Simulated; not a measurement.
# Ag5Ba2LaS6, PBE: a self-consistent calculation at fixed positions

Program: an electronic-structure code (development build), plane waves with its own PAW datasets. The cell is strained, with displaced atoms. It was generated, and needn't be a real material.

## Input

Lengths are in Å, energies in eV and positions fractional. Keys for the starting density, mixing and convergence are left out.

```yaml
crystal:
  lattice:
    - [0.052883, 4.170958, -0.080847]
    - [6.585905, -1.998514, -0.123985]
    - [1.15812, 0.225365, -11.072212]
  atoms:
    - { symbol: Ag, position: [0.945477, 0.006664, 0.740079] }
    - { symbol: Ag, position: [0.963377, 0.977017, 0.257079] }
    - { symbol: Ag, position: [0.069095, 0.016965, 0.001423] }
    - { symbol: Ba, position: [0.237865, 0.492113, 0.292957] }
    - { symbol: Ba, position: [0.760242, 0.512973, 0.705873] }
    - { symbol: La, position: [0.551324, 0.010682, 0.505307] }
    - { symbol: S, position: [0.168311, 0.304928, 0.923562] }
    - { symbol: S, position: [0.781525, 0.660191, 0.098816] }
    - { symbol: S, position: [0.105351, 0.293882, 0.549923] }
    - { symbol: S, position: [0.817696, 0.756967, 0.433573] }
    - { symbol: Ag, position: [0.360343, 0.709121, 0.960318] }
    - { symbol: Ag, position: [0.659062, 0.282015, 0.032557] }
    - { symbol: S, position: [0.345813, 0.836501, 0.758456] }
    - { symbol: S, position: [0.524892, 0.153646, 0.278486] }
kpoints:
  mp_grid: { grid: [5, 3, 2], shift: [0.0, 0.5, 0.0] }
magnetization:
  spin_polarized: false
scf:
  occupations: { method: fermi_dirac }
  lower_state_search: "off"
hamiltonian:
  pseudopotentials: { kind: paw }
  xc: pbe
basis:
  ecutwfc: 420
```

## Result

- Free energy: -61525.4401 eV per cell, -4394.6743 eV per atom (its zero depends on the PAW datasets)
- Energy extrapolated to zero smearing: -61525.4399 eV per cell
- Valence electrons: 162
- k-points at the start of the run: 16
- Spin: not polarised

Electrons near each atom are the smooth valence density's integral over a sphere (radii in Å: Ag 1.40, Ba 1.40, La 1.40, S 1.32). The spheres may overlap, only waves up to 11 Å⁻¹ are summed, and the values aren't ionic charges.

| Atom | Electrons |
|---|---|
| Ag 1 | 18.24 |
| Ag 2 | 18.32 |
| Ag 3 | 18.56 |
| Ba 4 | 7.42 |
| Ba 5 | 7.39 |
| La 6 | 8.42 |
| S 7 | 5.91 |
| S 8 | 5.40 |
| S 9 | 5.43 |
| S 10 | 5.58 |
| Ag 11 | 18.18 |
| Ag 12 | 18.20 |
| S 13 | 5.63 |
| S 14 | 5.56 |

Long-wave Fourier components of the smooth valence density, as the integral over the cell of the density times exp(-iG·r), in electrons:

| h k l | d, Å | Re | Im |
|---|---|---|---|
| 0 0 1 | 11.034 | 35.5 | -0.26 |
| 0 1 0 | 6.558 | 36.8 | -0.77 |
| 0 1 1 | 5.984 | -4.96 | -1.54 |
| 0 0 2 | 5.517 | 11.6 | 2.20 |
| 0 1 -1 | 5.345 | 5.77 | -1.47 |
| 0 1 2 | 4.516 | -23.1 | -5.57 |
| 1 0 0 | 3.997 | 20.8 | 4.19 |
| 0 1 -2 | 3.978 | -1.20 | -6.94 |
| 1 -1 0 | 3.948 | 21.3 | 5.19 |
| 1 0 1 | 3.852 | 2.05 | -7.71 |
| 1 -1 -1 | 3.720 | 6.31 | -2.43 |
| 1 -1 1 | 3.714 | -7.82 | -9.54 |
| 0 0 3 | 3.678 | 39.9 | 1.05 |
| 1 0 -1 | 3.670 | -4.87 | -8.85 |

This state isn't known to be the ground state.
